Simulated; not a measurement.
# V2Ag2Se2, a composed functional: a self-consistent calculation at fixed positions

Program: an electronic-structure code (development build), plane waves with its own PAW datasets. The cell is a known structure type with other elements put in, at an estimated volume. It was generated, and needn't be a real material.

## Input

Lengths are in Å, energies in eV and positions fractional. Keys for the starting density, mixing and convergence are left out.

```yaml
crystal:
  lattice:
    - [4.116404, 0.0, 0.0]
    - [0.0, 4.081307, 0.0]
    - [0.0, 0.0, 6.327529]
  atoms:
    - { symbol: V, position: [0.25, 0.75, 0.105], spin: 2.0 }
    - { symbol: V, position: [0.75, 0.25, 0.895], spin: -2.0 }
    - { symbol: Ag, position: [0.25, 0.25, 0.449] }
    - { symbol: Ag, position: [0.75, 0.75, 0.551] }
    - { symbol: Se, position: [0.25, 0.25, 0.873] }
    - { symbol: Se, position: [0.75, 0.75, 0.127] }
kpoints:
  mp_grid: { grid: [5, 5, 3], shift: [0, 0, 0] }
magnetization:
  spin_polarized: true
scf:
  occupations: { method: fermi_dirac }
hamiltonian:
  pseudopotentials: { kind: paw }
  xc:
    exchange: pbe
    correlation: pbe
    exx: { coeff: 0.383, omega: 0.125 }
basis:
  ecutwfc: 420
```

## Result

- Free energy: -31952.7207 eV per cell, -5325.4535 eV per atom (its zero depends on the PAW datasets)
- Energy extrapolated to zero smearing: -31952.7054 eV per cell
- Valence electrons: 96
- k-points at the start of the run: 18
- Spin: collinear
- Total spin moment of the cell: about 0.0 μB

Electrons near each atom are the smooth valence density's integral over a sphere (radii in Å: V 1.40, Ag 1.40, Se 1.40). The spheres may overlap, only waves up to 11 Å⁻¹ are summed, and the values aren't ionic charges. The spin moments are the program's own, from other spheres that don't overlap.

| Atom | Electrons | Spin moment, μB |
|---|---|---|
| V 1 | 13.05 | 1.56 |
| V 2 | 13.05 | -1.56 |
| Ag 3 | 18.03 | -0.01 |
| Ag 4 | 18.03 | 0.01 |
| Se 5 | 15.92 | 0.04 |
| Se 6 | 15.92 | -0.04 |

Long-wave Fourier components of the smooth valence density, as its integral over the cell times exp(-iG·r), in electrons:

| h k l | d, Å | Re | Im |
|---|---|---|---|
| 0 0 1 | 6.327 | 5.78 | 0.00 |
| 1 0 1 | 3.450 | -3.14 | 0.00 |
| 1 0 -1 | 3.450 | 3.14 | 0.00 |
| 0 1 1 | 3.430 | 19.3 | 0.00 |
| 0 1 -1 | 3.430 | -19.3 | 0.00 |
| 0 0 2 | 3.164 | 24.8 | 0.00 |
| 1 1 0 | 2.898 | -29.6 | 0.00 |
| 1 -1 0 | 2.898 | 29.6 | 0.00 |
| 1 1 1 | 2.635 | 19.7 | 0.00 |
| 1 1 -1 | 2.635 | 19.7 | 0.00 |
| 1 -1 1 | 2.635 | -19.7 | 0.00 |
| 1 -1 -1 | 2.635 | -19.7 | 0.00 |
| 1 0 2 | 2.509 | 18.2 | 0.00 |
| 1 0 -2 | 2.509 | -18.2 | 0.00 |

This state isn't known to be the ground state.
